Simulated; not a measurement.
# Cl2Ba2H2, r2SCAN: a self-consistent calculation at fixed positions

Program: an electronic-structure code (development build), plane waves with its own PAW datasets. The cell is strained, with displaced atoms. It was generated, and needn't be a real material.

## Input

Lengths are in Å, energies in eV and positions fractional. Keys for the starting density, mixing and convergence are left out.

```yaml
crystal:
  lattice:
    - [4.446497, -0.065606, -0.022417]
    - [-0.065606, 4.385393, -0.055111]
    - [-0.036926, -0.090782, 7.308056]
  atoms:
    - { symbol: Cl, position: [0.292634, 0.237425, 0.657057] }
    - { symbol: Cl, position: [0.615483, 0.733132, 0.320107] }
    - { symbol: Ba, position: [0.300902, 0.275968, 0.227141] }
    - { symbol: Ba, position: [0.757663, 0.777093, 0.802038] }
    - { symbol: H, position: [0.760268, 0.245284, 0.980851] }
    - { symbol: H, position: [0.219817, 0.787853, 0.973235] }
kpoints:
  mp_grid: { grid: [4, 4, 3], shift: [0.0, 0.5, 0.5] }
magnetization:
  spin_polarized: false
scf:
  occupations: { method: fermi_dirac }
  lower_state_search: "off"
hamiltonian:
  pseudopotentials: { kind: paw }
  xc: r2scan
basis:
  ecutwfc: 500
```

## Result

- Free energy: -14137.3770 eV per cell, -2356.2295 eV per atom (its zero depends on the PAW datasets)
- Energy extrapolated to zero smearing: -14137.3770 eV per cell
- Valence electrons: 36
- k-points at the start of the run: 24
- Spin: not polarised

Electrons near each atom are the smooth valence density's integral over a sphere (radii in Å: Cl 1.28, Ba 1.40, H 0.66). The spheres may overlap, only waves up to 11 Å⁻¹ are summed, and the values aren't ionic charges.

| Atom | Electrons |
|---|---|
| Cl 1 | 6.25 |
| Cl 2 | 6.37 |
| Ba 3 | 7.45 |
| Ba 4 | 7.36 |
| H 5 | 0.65 |
| H 6 | 0.66 |

Long-wave Fourier components of the smooth valence density, as its integral over the cell times exp(-iG·r), in electrons:

| h k l | d, Å | Re | Im |
|---|---|---|---|
| 0 0 1 | 7.306 | -0.30 | -0.43 |
| 1 0 0 | 4.445 | -6.64 | -1.37 |
| 0 1 0 | 4.383 | 0.17 | -0.08 |
| 1 0 -1 | 3.815 | 5.02 | -1.83 |
| 0 1 -1 | 3.801 | 1.76 | -0.94 |
| 1 0 1 | 3.780 | -0.33 | 5.98 |
| 0 1 1 | 3.717 | -0.84 | 3.69 |
| 0 0 2 | 3.653 | -10.9 | 1.33 |
| 1 -1 0 | 3.169 | 12.3 | 0.88 |
| 1 1 0 | 3.075 | -10.7 | -0.01 |
| 1 -1 1 | 2.918 | -0.74 | -0.55 |
| 1 -1 -1 | 2.896 | -5.16 | -0.57 |
| 1 1 -1 | 2.860 | 5.05 | 2.07 |
| 0 1 -2 | 2.842 | 8.69 | -0.37 |

This state isn't known to be the ground state.
